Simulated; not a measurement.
# V2Cl2O2, a composed functional: a self-consistent calculation at fixed positions

Program: an electronic-structure code (development build), plane waves with its own PAW datasets. The cell is a known structure type with other elements put in, at an estimated volume. It was generated, and needn't be a real material.

## Input

Lengths are in Å, energies in eV and positions fractional. Keys for the starting density, mixing and convergence are left out.

```yaml
crystal:
  lattice:
    - [3.820938, 0.0, 0.0]
    - [0.0, 8.002743, 0.0]
    - [0.0, 0.0, 3.337761]
  atoms:
    - { symbol: V, position: [0.25, 0.11568, 0.75], spin: 2.0 }
    - { symbol: V, position: [0.75, 0.88432, 0.25], spin: 2.0 }
    - { symbol: Cl, position: [0.25, 0.33003, 0.25], spin: 0.0 }
    - { symbol: Cl, position: [0.75, 0.66997, 0.75], spin: 0.0 }
    - { symbol: O, position: [0.25, 0.95168, 0.25], spin: 0.0 }
    - { symbol: O, position: [0.75, 0.04832, 0.75], spin: 0.0 }
kpoints:
  mp_grid: { grid: [5, 3, 5], shift: [0, 0, 0] }
magnetization:
  spin_polarized: true
scf:
  occupations: { method: fermi_dirac }
hamiltonian:
  pseudopotentials: { kind: paw }
  xc:
    exchange: pbe
    correlation: pbe
    exx: { coeff: 0.296, omega: 0.206 }
basis:
  ecutwfc: 420
```

## Result

- Free energy: -9125.4539 eV per cell, -1520.9090 eV per atom (its zero depends on the PAW datasets)
- Energy extrapolated to zero smearing: -9125.4539 eV per cell
- Valence electrons: 52
- k-points at the start of the run: 18
- Spin: collinear
- Total spin moment of the cell: about 4.0 μB

Electrons near each atom are the smooth valence density's integral over a sphere (radii in Å: V 1.40, Cl 1.28, O 0.95). The spheres may overlap, only waves up to 11 Å⁻¹ are summed, and the values aren't ionic charges. The spin moments are the program's own, from other spheres that don't overlap.

| Atom | Electrons | Spin moment, μB |
|---|---|---|
| V 1 | 12.35 | 1.56 |
| V 2 | 12.35 | 1.56 |
| Cl 3 | 6.29 | 0.00 |
| Cl 4 | 6.29 | 0.00 |
| O 5 | 5.80 | 0.01 |
| O 6 | 5.80 | 0.01 |

Long-wave Fourier components of the smooth valence density, as its integral over the cell times exp(-iG·r), in electrons:

| h k l | d, Å | Re | Im |
|---|---|---|---|
| 0 1 0 | 8.003 | 22.7 | 0.00 |
| 0 2 0 | 4.001 | 5.63 | 0.00 |
| 1 1 0 | 3.448 | -16.3 | 0.00 |
| 1 -1 0 | 3.448 | 16.3 | 0.00 |
| 0 1 1 | 3.081 | 7.28 | 0.00 |
| 0 1 -1 | 3.081 | -7.28 | 0.00 |
| 1 2 0 | 2.763 | -5.42 | 0.00 |
| 1 -2 0 | 2.763 | 5.42 | 0.00 |
| 0 3 0 | 2.668 | 2.29 | 0.00 |
| 0 2 1 | 2.563 | 23.5 | 0.00 |
| 0 2 -1 | 2.563 | -23.5 | 0.00 |
| 1 0 1 | 2.514 | 1.22 | 0.00 |
| 1 0 -1 | 2.514 | -1.22 | 0.00 |
| 1 1 1 | 2.398 | 5.24 | 0.00 |

This state isn't known to be the ground state.
